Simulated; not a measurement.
# Eu2Bi3CuMg4, PBE: a self-consistent calculation at fixed positions

Program: an electronic-structure code (development build), plane waves with its own PAW datasets. The cell is a crystal's, with a point defect. It was generated, and needn't be a real material.

## Input

Lengths are in Å, energies in eV and positions fractional. Keys for the starting density, mixing and convergence are left out.

```yaml
crystal:
  lattice:
    - [6.852393, 3.845923, -0.077117]
    - [-2.350485, 3.960852, 0.147351]
    - [4.417115, 0.11555, 7.880587]
  atoms:
    - { symbol: Eu, position: [0.015939, 0.009123, 0.994768], spin: -7.0 }
    - { symbol: Eu, position: [0.486517, 0.50102, 0.015001], spin: -7.0 }
    - { symbol: Bi, position: [0.196765, 0.167899, 0.261126] }
    - { symbol: Cu, position: [0.695361, 0.626179, 0.247563], spin: 1.0 }
    - { symbol: Bi, position: [0.292819, 0.393967, 0.739556] }
    - { symbol: Bi, position: [0.801848, 0.865271, 0.737163] }
    - { symbol: Mg, position: [0.015153, 0.314771, 0.639105] }
    - { symbol: Mg, position: [0.531006, 0.819789, 0.622268] }
    - { symbol: Mg, position: [0.473238, 0.183349, 0.389785] }
    - { symbol: Mg, position: [0.971435, 0.688462, 0.377623] }
kpoints:
  mp_grid: { grid: [3, 4, 3], shift: [0.0, 0.5, 0.5] }
magnetization:
  spin_polarized: true
scf:
  occupations: { method: fermi_dirac }
  lower_state_search: "off"
hamiltonian:
  pseudopotentials: { kind: paw }
  xc: pbe
basis:
  ecutwfc: 420
```

## Result

- Free energy: -69045.6875 eV per cell, -6904.5688 eV per atom (its zero depends on the PAW datasets)
- Energy extrapolated to zero smearing: -69045.5874 eV per cell
- Valence electrons: 138
- k-points at the start of the run: 18
- Spin: collinear
- Total spin moment of the cell: about -14.4 μB

Electrons near each atom are the smooth valence density's integral over a sphere (radii in Å: Eu 1.40, Bi 1.40, Cu 1.40, Mg 1.40). The spheres may overlap, only waves up to 11 Å⁻¹ are summed, and the values aren't ionic charges. The spin moments are the program's own, from other spheres that don't overlap.

| Atom | Electrons | Spin moment, μB |
|---|---|---|
| Eu 1 | 14.75 | -6.84 |
| Eu 2 | 14.78 | -6.81 |
| Bi 3 | 13.09 | 0.01 |
| Cu 4 | 18.24 | -0.02 |
| Bi 5 | 13.13 | 0.01 |
| Bi 6 | 13.12 | 0.01 |
| Mg 7 | 9.04 | 0.01 |
| Mg 8 | 8.96 | -0.01 |
| Mg 9 | 8.88 | -0.01 |
| Mg 10 | 8.93 | -0.01 |

Long-wave Fourier components of the smooth valence density, as its integral over the cell times exp(-iG·r), in electrons:

| h k l | d, Å | Re | Im |
|---|---|---|---|
| 0 0 1 | 7.980 | 1.40 | -4.50 |
| 1 0 0 | 7.098 | -0.94 | 2.58 |
| 1 0 1 | 6.998 | 4.97 | 2.11 |
| 0 1 0 | 4.493 | -7.21 | 3.06 |
| 1 0 -1 | 4.442 | -4.58 | -6.62 |
| 1 0 2 | 4.369 | 1.52 | -3.80 |
| 0 1 -1 | 4.347 | -3.43 | -6.73 |
| 1 -1 1 | 4.009 | -12.5 | -7.64 |
| 0 0 2 | 3.990 | -22.6 | -3.52 |
| 1 1 0 | 3.928 | -16.3 | -4.95 |
| 2 0 1 | 3.927 | -17.3 | 2.30 |
| 1 -1 0 | 3.676 | 55.4 | 1.48 |
| 0 1 1 | 3.590 | 1.51 | 6.29 |
| 1 1 1 | 3.587 | 14.7 | 0.94 |

This state isn't known to be the ground state.
